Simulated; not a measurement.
# GdHf7O16, r2SCAN: a self-consistent calculation at fixed positions

Program: an electronic-structure code (development build), plane waves with its own PAW datasets. The cell is a crystal's, with a point defect. It was generated, and needn't be a real material.

## Input

Lengths are in Å, energies in eV and positions fractional. Keys for the starting density, mixing and convergence are left out.

```yaml
crystal:
  lattice:
    - [0.0, 5.05818658, 5.05818658]
    - [5.05818658, 0.0, 5.05818658]
    - [5.05818658, 5.05818658, 0.0]
  atoms:
    - { symbol: Gd, position: [0.0, 0.0, 0.0], spin: 7.0 }
    - { symbol: Hf, position: [0.0, 0.0, 0.5] }
    - { symbol: Hf, position: [0.0, 0.5, 0.0] }
    - { symbol: Hf, position: [0.0, 0.5, 0.5] }
    - { symbol: Hf, position: [0.5, 0.0, 0.0] }
    - { symbol: Hf, position: [0.5, 0.0, 0.5] }
    - { symbol: Hf, position: [0.5, 0.5, 0.0] }
    - { symbol: Hf, position: [0.5, 0.5, 0.5] }
    - { symbol: O, position: [0.125, 0.125, 0.125] }
    - { symbol: O, position: [0.125, 0.125, 0.625] }
    - { symbol: O, position: [0.125, 0.625, 0.125] }
    - { symbol: O, position: [0.125, 0.625, 0.625] }
    - { symbol: O, position: [0.625, 0.125, 0.125] }
    - { symbol: O, position: [0.625, 0.125, 0.625] }
    - { symbol: O, position: [0.625, 0.625, 0.125] }
    - { symbol: O, position: [0.625, 0.625, 0.625] }
    - { symbol: O, position: [0.375, 0.375, 0.375] }
    - { symbol: O, position: [0.375, 0.375, 0.875] }
    - { symbol: O, position: [0.375, 0.875, 0.375] }
    - { symbol: O, position: [0.375, 0.875, 0.875] }
    - { symbol: O, position: [0.875, 0.375, 0.375] }
    - { symbol: O, position: [0.875, 0.375, 0.875] }
    - { symbol: O, position: [0.875, 0.875, 0.375] }
    - { symbol: O, position: [0.875, 0.875, 0.875] }
kpoints:
  mp_grid: { grid: [3, 3, 3], shift: [0.0, 0.0, 0.0] }
magnetization:
  spin_polarized: true
scf:
  occupations: { method: fermi_dirac, width: 0.0137 }
hamiltonian:
  pseudopotentials: { kind: paw }
  xc: r2scan
basis:
  ecutwfc: 500
total_charge: -1
```

## Result

- Free energy: -128603.1454 eV per cell, -5358.4644 eV per atom (its zero depends on the PAW datasets)
- Energy extrapolated to zero smearing: -128603.1454 eV per cell
- Valence electrons: 297
- k-points at the start of the run: 4
- Spin: collinear

Electrons near each atom are the smooth valence density's integral over a sphere (radii in Å: Gd 1.40, Hf 1.40, O 0.95). The spheres may overlap, only waves up to 11 Å⁻¹ are summed, and the values aren't ionic charges. The spin moments are the program's own, from other spheres that don't overlap.

| Atom | Electrons | Spin moment, μB |
|---|---|---|
| Gd 1 | 16.40 | 6.78 |
| Hf 2 | 24.16 | 0.00 |
| Hf 3 | 24.16 | 0.00 |
| Hf 4 | 24.16 | 0.00 |
| Hf 5 | 24.16 | 0.00 |
| Hf 6 | 24.16 | 0.00 |
| Hf 7 | 24.16 | 0.00 |
| Hf 8 | 24.16 | 0.00 |
| O 9 | 5.88 | 0.00 |
| O 10 | 5.88 | 0.00 |
| O 11 | 5.88 | 0.00 |
| O 12 | 5.88 | 0.00 |
| O 13 | 5.88 | 0.00 |
| O 14 | 5.88 | 0.00 |
| O 15 | 5.88 | 0.00 |
| O 16 | 5.88 | 0.00 |
| O 17 | 5.88 | 0.00 |
| O 18 | 5.88 | 0.00 |
| O 19 | 5.88 | 0.00 |
| O 20 | 5.88 | 0.00 |
| O 21 | 5.88 | 0.00 |
| O 22 | 5.88 | 0.00 |
| O 23 | 5.88 | 0.00 |
| O 24 | 5.88 | 0.00 |

Long-wave Fourier components of the smooth valence density, as its integral over the cell times exp(-iG·r), in electrons:

| h k l | d, Å | Re | Im |
|---|---|---|---|
| 0 1 0 | 5.841 | -7.55 | 0.00 |
| 1 0 0 | 5.841 | -7.55 | 0.00 |
| 1 1 1 | 5.841 | -7.55 | 0.00 |
| 0 0 1 | 5.841 | -7.55 | 0.00 |
| 0 1 1 | 5.058 | -7.53 | 0.00 |
| 1 0 1 | 5.058 | -7.53 | 0.00 |
| 1 1 0 | 5.058 | -7.53 | 0.00 |
| 1 -1 0 | 3.577 | -7.05 | 0.00 |
| 0 1 -1 | 3.577 | -7.05 | 0.00 |
| 1 0 -1 | 3.577 | -7.05 | 0.00 |
| 1 2 1 | 3.577 | -7.05 | 0.00 |
| 2 1 1 | 3.577 | -7.05 | 0.00 |
| 1 1 2 | 3.577 | -7.05 | 0.00 |
| 0 2 1 | 3.050 | -6.88 | 0.00 |

This state isn't known to be the ground state.
